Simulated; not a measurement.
# Br8Sc5, a composed functional: a self-consistent calculation at fixed positions

Program: an electronic-structure code (development build), plane waves with its own PAW datasets. The cell is a known structure type with other elements put in, at an estimated volume. It was generated, and needn't be a real material.

## Input

Lengths are in Å, energies in eV and positions fractional. Keys for the starting density, mixing and convergence are left out.

```yaml
crystal:
  lattice:
    - [0.0, 3.67782, 0.0]
    - [1.16681, -1.83891, 9.3064]
    - [9.866451, -1.83891, 0.0]
  atoms:
    - { symbol: Br, position: [0.9605, 0.165, 0.756] }
    - { symbol: Br, position: [0.0395, 0.835, 0.244] }
    - { symbol: Sc, position: [0.84, 0.3546, 0.3254] }
    - { symbol: Sc, position: [0.16, 0.6454, 0.6746] }
    - { symbol: Br, position: [0.6371, 0.1758, 0.0984] }
    - { symbol: Br, position: [0.3629, 0.8242, 0.9016] }
    - { symbol: Sc, position: [0.5148, 0.6389, 0.3907] }
    - { symbol: Sc, position: [0.4852, 0.3611, 0.6093] }
    - { symbol: Br, position: [0.3324, 0.5036, 0.1612] }
    - { symbol: Br, position: [0.6676, 0.4964, 0.8388] }
    - { symbol: Br, position: [0.2946, 0.1602, 0.429] }
    - { symbol: Br, position: [0.7054, 0.8398, 0.571] }
    - { symbol: Sc, position: [0.0, 0.0, 0.0] }
kpoints:
  mp_grid: { grid: [5, 2, 2], shift: [0.0, 0.0, 0.0] }
magnetization:
  spin_polarized: false
scf:
  occupations: { method: fermi_dirac }
  lower_state_search: "off"
hamiltonian:
  pseudopotentials: { kind: paw }
  xc: { exchange: { pbe: 0.26, rpw86: 0.74 }, correlation: lda }
basis:
  ecutwfc: 420
```

## Result

- Free energy: -33669.6560 eV per cell, -2589.9735 eV per atom (its zero depends on the PAW datasets)
- Energy extrapolated to zero smearing: -33669.4798 eV per cell
- Valence electrons: 111
- k-points at the start of the run: 12
- Spin: not polarised

Electrons near each atom are the smooth valence density's integral over a sphere (radii in Å: Br 1.40, Sc 1.40). The spheres may overlap, only waves up to 11 Å⁻¹ are summed, and the values aren't ionic charges.

| Atom | Electrons |
|---|---|
| Br 1 | 6.18 |
| Br 2 | 6.18 |
| Sc 3 | 9.56 |
| Sc 4 | 9.56 |
| Br 5 | 6.18 |
| Br 6 | 6.18 |
| Sc 7 | 9.51 |
| Sc 8 | 9.51 |
| Br 9 | 6.19 |
| Br 10 | 6.19 |
| Br 11 | 6.20 |
| Br 12 | 6.20 |
| Sc 13 | 9.50 |

Long-wave Fourier components of the smooth valence density, as its integral over the cell times exp(-iG·r), in electrons:

| h k l | d, Å | Re | Im |
|---|---|---|---|
| 0 0 1 | 9.790 | -8.88 | 0.00 |
| 0 1 0 | 9.306 | -9.14 | 0.00 |
| 0 1 1 | 7.208 | 13.0 | 0.00 |
| 0 1 -1 | 6.361 | 20.9 | 0.00 |
| 0 0 2 | 4.895 | -2.74 | 0.00 |
| 0 2 0 | 4.653 | -3.47 | 0.00 |
| 0 1 2 | 4.573 | 13.0 | 0.00 |
| 0 2 1 | 4.421 | 19.4 | 0.00 |
| 0 1 -2 | 4.126 | 17.2 | 0.00 |
| 0 2 -1 | 4.013 | 11.1 | 0.00 |
| 0 2 2 | 3.604 | 7.86 | 0.00 |
| 1 0 0 | 3.564 | -2.96 | 0.00 |
| 1 -1 -1 | 3.564 | -2.96 | 0.00 |
| 1 0 -1 | 3.533 | 6.52 | 0.00 |

This state isn't known to be the ground state.
